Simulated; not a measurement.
# Na4AuP2, a composed functional: a self-consistent calculation at fixed positions

Program: an electronic-structure code (development build), plane waves with its own PAW datasets. The cell is a known structure type with other elements put in, at an estimated volume. It was generated, and needn't be a real material.

## Input

Lengths are in Å, energies in eV and positions fractional. Keys for the starting density, mixing and convergence are left out.

```yaml
crystal:
  lattice:
    - [5.006078, 0.0, 0.0]
    - [-2.503039, 4.335396, 0.0]
    - [0.0, -2.890261, 8.479075]
  atoms:
    - { symbol: Na, position: [0.2075, 0.415, 0.6225] }
    - { symbol: Na, position: [0.7925, 0.585, 0.3775] }
    - { symbol: Au, position: [0.0, 0.0, 0.0] }
    - { symbol: P, position: [0.0933, 0.1866, 0.2799] }
    - { symbol: P, position: [0.9067, 0.8134, 0.7201] }
    - { symbol: Na, position: [0.4019, 0.8038, 0.2057] }
    - { symbol: Na, position: [0.5981, 0.1962, 0.7943] }
kpoints:
  mp_grid: { grid: [3, 3, 1], shift: [0, 0, 0] }
magnetization:
  spin_polarized: false
scf:
  occupations: { method: fermi_dirac }
hamiltonian:
  pseudopotentials: { kind: paw }
  xc:
    exchange: pbe
    correlation: pbe
    exx: [{ coeff: 0.311, omega: 0.851 }, { coeff: 0.065 }]
basis:
  ecutwfc: 420
```

## Result

The hybrid ran on the mesh above. Its free energy and density were then corrected to a 4×5×2 mesh, by adding the change that a PBE run showed between the two meshes.

- Free energy: -20612.4996 eV per cell, -2944.6428 eV per atom (its zero depends on the PAW datasets)
- Valence electrons: 65
- k-points at the start of the run: 4
- Spin: not polarised

Electrons near each atom are the smooth valence density's integral over a sphere (radii in Å: Na 1.40, Au 1.40, P 1.39). The spheres may overlap, only waves up to 11 Å⁻¹ are summed, and the values aren't ionic charges.

| Atom | Electrons |
|---|---|
| Na 1 | 8.27 |
| Na 2 | 8.27 |
| Au 3 | 17.92 |
| P 4 | 4.42 |
| P 5 | 4.42 |
| Na 6 | 8.25 |
| Na 7 | 8.25 |

Long-wave Fourier components of the smooth valence density, as its integral over the cell times exp(-iG·r), in electrons:

| h k l | d, Å | Re | Im |
|---|---|---|---|
| 0 0 1 | 8.479 | 8.58 | 0.00 |
| 0 1 -1 | 4.274 | 11.9 | 0.00 |
| 1 0 0 | 4.274 | 11.9 | 0.00 |
| 1 -1 0 | 4.274 | 11.9 | 0.00 |
| 0 0 2 | 4.239 | -3.33 | 0.00 |
| 0 1 0 | 4.104 | 9.01 | 0.00 |
| 1 0 -1 | 4.104 | 9.01 | 0.00 |
| 1 -1 1 | 4.104 | 9.01 | 0.00 |
| 0 1 -2 | 3.582 | 5.65 | 0.00 |
| 1 0 1 | 3.582 | 5.63 | 0.00 |
| 1 -1 -1 | 3.582 | 5.63 | 0.00 |
| 0 1 1 | 3.300 | 35.6 | 0.00 |
| 1 0 -2 | 3.300 | 35.6 | 0.00 |
| 1 -1 2 | 3.300 | 35.6 | 0.00 |

This state isn't known to be the ground state.
